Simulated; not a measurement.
# InAu2Pr, r2SCAN: a self-consistent calculation at fixed positions

Program: an electronic-structure code (development build), plane waves with its own PAW datasets. The cell is disordered. It was generated, and needn't be a real material.

## Input

Lengths are in Å, energies in eV and positions fractional. Keys for the starting density, mixing and convergence are left out.

```yaml
crystal:
  lattice:
    - [4.409834, 0.287346, 0.855202]
    - [-0.505682, 4.178358, 1.148805]
    - [-0.207426, 0.344249, 4.799332]
  atoms:
    - { symbol: In, position: [0.142952, 0.771922, 0.047413] }
    - { symbol: Au, position: [0.234869, 0.341659, 0.618935] }
    - { symbol: Au, position: [0.44226, 0.245724, 0.120241] }
    - { symbol: Pr, position: [0.739443, 0.798955, 0.597259] }
kpoints:
  mp_grid: { grid: [4, 5, 4], shift: [0.0, 0.0, 0.5] }
magnetization:
  spin_polarized: false
scf:
  occupations: { method: methfessel_paxton, width: 0.1828 }
  lower_state_search: standard
hamiltonian:
  pseudopotentials: { kind: paw }
  xc: r2scan
basis:
  ecutwfc: 500
```

## Result

- Free energy: -38886.7685 eV per cell, -9721.6921 eV per atom (its zero depends on the PAW datasets)
- Energy extrapolated to zero smearing: -38886.7580 eV per cell
- Valence electrons: 64
- k-points at the start of the run: 40
- Spin: not polarised

Electrons near each atom are the smooth valence density's integral over a sphere (radii in Å: In 1.40, Au 1.40, Pr 1.40). The spheres may overlap, only waves up to 11 Å⁻¹ are summed, and the values aren't ionic charges.

| Atom | Electrons |
|---|---|
| In 1 | 11.80 |
| Au 2 | 18.11 |
| Au 3 | 18.13 |
| Pr 4 | 10.47 |

Long-wave Fourier components of the smooth valence density, as its integral over the cell times exp(-iG·r), in electrons:

| h k l | d, Å | Re | Im |
|---|---|---|---|
| 0 0 1 | 4.476 | 2.47 | 1.88 |
| 1 0 0 | 4.442 | -7.05 | -19.6 |
| 0 1 0 | 4.103 | -3.84 | -9.71 |
| 0 1 1 | 3.720 | 2.20 | -3.24 |
| 1 0 1 | 3.444 | -4.42 | 1.99 |
| 1 -1 0 | 3.104 | 13.4 | -7.47 |
| 1 1 1 | 2.975 | 19.0 | -2.41 |
| 1 1 0 | 2.931 | -13.4 | 21.0 |
| 1 0 -1 | 2.925 | -4.16 | -10.9 |
| 1 -1 -1 | 2.743 | 2.16 | -25.8 |
| 0 1 -1 | 2.614 | 5.78 | 5.03 |
| 1 -1 1 | 2.394 | -21.8 | -9.70 |
| 0 1 2 | 2.325 | -9.09 | 7.89 |
| 0 0 2 | 2.238 | 6.79 | -22.9 |

This state isn't known to be the ground state.
